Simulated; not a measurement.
# LaBi2O4I, r2SCAN: a self-consistent calculation at fixed positions

Program: an electronic-structure code (development build), plane waves with its own PAW datasets. The cell is a known structure type with other elements put in, then strained and with its atoms displaced. It was generated, and needn't be a real material. It carries a charge of +1 e.

## Input

Lengths are in Å, energies in eV and positions fractional. Keys for the starting density, mixing and convergence are left out.

```yaml
crystal:
  lattice:
    - [3.935042, -0.027251, 0.046733]
    - [-0.027251, 3.89202, 0.086654]
    - [0.114021, 0.21142, 9.905805]
  atoms:
    - { symbol: La, position: [0.00604, 0.00611, 0.002957] }
    - { symbol: Bi, position: [0.487899, 0.477352, 0.733518] }
    - { symbol: Bi, position: [0.516429, 0.489185, 0.260791] }
    - { symbol: O, position: [0.476553, 0.005678, 0.850583] }
    - { symbol: O, position: [0.001324, 0.515595, 0.852116] }
    - { symbol: O, position: [0.508682, 0.998597, 0.140714] }
    - { symbol: O, position: [0.987003, 0.490453, 0.143764] }
    - { symbol: I, position: [0.989037, 0.003043, 0.496328] }
kpoints:
  mp_grid: { grid: [5, 5, 2], shift: [0.0, 0.0, 0.0] }
magnetization:
  spin_polarized: false
scf:
  occupations: { method: fermi_dirac }
  lower_state_search: "off"
hamiltonian:
  pseudopotentials: { kind: paw }
  xc: r2scan
total_charge: 1
basis:
  ecutwfc: 500
```

## Result

- Free energy: -40903.4922 eV per cell, -5112.9365 eV per atom (its zero depends on the PAW datasets)
- Energy extrapolated to zero smearing: -40903.4031 eV per cell
- Valence electrons: 81
- k-points at the start of the run: 26
- Spin: not polarised

Electrons near each atom are the smooth valence density's integral over a sphere (radii in Å: La 1.40, Bi 1.40, O 0.95, I 1.40). The spheres may overlap, only waves up to 11 Å⁻¹ are summed, and the values aren't ionic charges.

| Atom | Electrons |
|---|---|
| La 1 | 8.29 |
| Bi 2 | 12.60 |
| Bi 3 | 12.59 |
| O 4 | 5.67 |
| O 5 | 5.64 |
| O 6 | 5.68 |
| O 7 | 5.70 |
| I 8 | 14.98 |

Long-wave Fourier components of the smooth valence density, as the integral over the cell of the density times exp(-iG·r), in electrons:

| h k l | d, Å | Re | Im |
|---|---|---|---|
| 0 0 1 | 9.896 | 5.78 | -0.30 |
| 0 0 2 | 4.948 | -6.87 | -0.66 |
| 1 0 0 | 3.934 | -1.32 | 0.79 |
| 0 1 0 | 3.889 | -1.27 | -2.43 |
| 1 0 1 | 3.686 | -1.73 | -1.44 |
| 0 1 1 | 3.675 | -4.34 | 0.06 |
| 1 0 -1 | 3.626 | -7.34 | -0.62 |
| 0 1 -1 | 3.567 | -4.70 | 0.38 |
| 0 0 3 | 3.299 | -19.4 | -1.85 |
| 0 1 2 | 3.125 | 30.2 | 2.09 |
| 1 0 2 | 3.116 | 31.6 | 1.43 |
| 1 0 -2 | 3.044 | 28.8 | -0.57 |
| 0 1 -2 | 2.994 | 30.1 | 0.41 |
| 1 -1 0 | 2.786 | 10.2 | -1.86 |

This state isn't known to be the ground state.
